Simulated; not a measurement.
# Pt4Rh2, a composed functional: a self-consistent calculation at fixed positions

Program: an electronic-structure code (development build), plane waves with its own PAW datasets. The cell is a known structure type with other elements put in, at an estimated volume. It was generated, and needn't be a real material.

## Input

Lengths are in Å, energies in eV and positions fractional. Keys for the starting density, mixing and convergence are left out.

```yaml
crystal:
  lattice:
    - [0.0, 3.35674539, 3.35674539]
    - [3.35674539, 0.0, 3.35674539]
    - [3.35674539, 3.35674539, 0.0]
  atoms:
    - { symbol: Pt, position: [0.625, 0.625, 0.625] }
    - { symbol: Pt, position: [0.125, 0.625, 0.625] }
    - { symbol: Pt, position: [0.625, 0.625, 0.125] }
    - { symbol: Pt, position: [0.625, 0.125, 0.625] }
    - { symbol: Rh, position: [0.0, 0.0, 0.0] }
    - { symbol: Rh, position: [0.25, 0.25, 0.25] }
kpoints:
  mp_grid: { grid: [5, 5, 5], shift: [0.0, 0.0, 0.0] }
magnetization:
  spin_polarized: false
scf:
  occupations: { method: methfessel_paxton, width: 0.2305 }
  lower_state_search: "off"
hamiltonian:
  pseudopotentials: { kind: paw }
  xc: { exchange: r2scan, correlation: pbesol }
basis:
  ecutwfc: 500
```

## Result

- Free energy: -63040.4369 eV per cell, -10506.7395 eV per atom (its zero depends on the PAW datasets)
- Energy extrapolated to zero smearing: -63040.4203 eV per cell
- Valence electrons: 106
- k-points at the start of the run: 10
- Spin: not polarised

Electrons near each atom are the smooth valence density's integral over a sphere (radii in Å: Pt 1.40, Rh 1.40). The spheres may overlap, only waves up to 11 Å⁻¹ are summed, and the values aren't ionic charges.

| Atom | Electrons |
|---|---|
| Pt 1 | 18.22 |
| Pt 2 | 18.22 |
| Pt 3 | 18.22 |
| Pt 4 | 18.22 |
| Rh 5 | 16.45 |
| Rh 6 | 16.45 |

Long-wave Fourier components of the smooth valence density, as its integral over the cell times exp(-iG·r), in electrons:

| h k l | d, Å | Re | Im |
|---|---|---|---|
| 0 0 1 | 3.876 | -5.79 | 5.79 |
| 0 1 0 | 3.876 | -5.79 | 5.79 |
| 1 0 0 | 3.876 | -5.79 | 5.79 |
| 1 1 1 | 3.876 | -5.79 | -5.79 |
| 0 1 -1 | 2.374 | 16.9 | 0.00 |
| 1 0 -1 | 2.374 | 16.9 | 0.00 |
| 1 1 2 | 2.374 | 16.9 | 0.00 |
| 1 2 1 | 2.374 | 16.9 | 0.00 |
| 1 -1 0 | 2.374 | 16.9 | 0.00 |
| 2 1 1 | 2.374 | 16.9 | 0.00 |
| 0 1 2 | 2.024 | 16.1 | 16.1 |
| 0 2 1 | 2.024 | 16.1 | 16.1 |
| 1 0 2 | 2.024 | 16.1 | 16.1 |
| 1 1 -1 | 2.024 | 16.1 | -16.1 |

This state isn't known to be the ground state.
